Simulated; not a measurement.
# Na2Sc2Te4, ωPBEh: a self-consistent calculation at fixed positions

Program: an electronic-structure code (development build), plane waves with its own PAW datasets. The cell is strained, with displaced atoms. It was generated, and needn't be a real material.

## Input

Lengths are in Å, energies in eV and positions fractional. Keys for the starting density, mixing and convergence are left out.

```yaml
crystal:
  lattice:
    - [6.228601, 3.688606, 0.30524]
    - [-2.173364, 3.856898, -0.044263]
    - [-1.813855, 1.402257, 7.488868]
  atoms:
    - { symbol: Na, position: [0.98054, 0.010816, 0.011285] }
    - { symbol: Na, position: [0.492993, 0.471358, 0.981806] }
    - { symbol: Sc, position: [0.236406, 0.255418, 0.486353] }
    - { symbol: Sc, position: [0.76229, 0.779073, 0.49747] }
    - { symbol: Te, position: [0.095767, 0.665135, 0.711849] }
    - { symbol: Te, position: [0.621772, 0.143111, 0.715124] }
    - { symbol: Te, position: [0.372468, 0.851303, 0.275034] }
    - { symbol: Te, position: [0.886386, 0.321508, 0.29477] }
kpoints:
  mp_grid: { grid: [2, 3, 1], shift: [0, 0, 0] }
magnetization:
  spin_polarized: false
scf:
  occupations: { method: gaussian, width: 0.0872 }
hamiltonian:
  pseudopotentials: { kind: paw }
  xc: wpbeh
basis:
  ecutwfc: 420
```

## Result

The hybrid ran on the mesh above. Its free energy and density were then corrected to a 3×4×3 mesh, by adding the change that a PBE run showed between the two meshes.

- Free energy: -35181.6430 eV per cell, -4397.7054 eV per atom (its zero depends on the PAW datasets)
- Valence electrons: 104
- k-points at the start of the run: 4
- Spin: not polarised

Electrons near each atom are the smooth valence density's integral over a sphere (radii in Å: Na 1.40, Sc 1.40, Te 1.40). The spheres may overlap, only waves up to 11 Å⁻¹ are summed, and the values aren't ionic charges.

| Atom | Electrons |
|---|---|
| Na 1 | 8.20 |
| Na 2 | 8.19 |
| Sc 3 | 9.29 |
| Sc 4 | 9.38 |
| Te 5 | 14.23 |
| Te 6 | 14.21 |
| Te 7 | 14.20 |
| Te 8 | 14.29 |

Long-wave Fourier components of the smooth valence density, as its integral over the cell times exp(-iG·r), in electrons:

| h k l | d, Å | Re | Im |
|---|---|---|---|
| 0 0 1 | 7.541 | -15.8 | -0.60 |
| 1 0 0 | 7.223 | 3.85 | 1.56 |
| 1 0 -1 | 5.426 | -0.02 | 0.18 |
| 1 0 1 | 5.029 | -6.47 | -1.32 |
| 0 1 0 | 4.271 | 4.64 | -2.18 |
| 0 1 1 | 4.221 | -3.05 | -2.71 |
| 0 0 2 | 3.770 | -11.7 | 1.61 |
| 1 1 0 | 3.743 | 6.40 | 3.96 |
| 1 -1 -1 | 3.649 | -2.93 | -0.98 |
| 1 1 1 | 3.640 | -15.9 | -1.70 |
| 1 -1 0 | 3.614 | -13.5 | 1.71 |
| 2 0 0 | 3.611 | 5.50 | 2.87 |
| 1 0 -2 | 3.451 | 0.45 | 1.97 |
| 0 1 -1 | 3.358 | 1.14 | 1.15 |

This state isn't known to be the ground state.
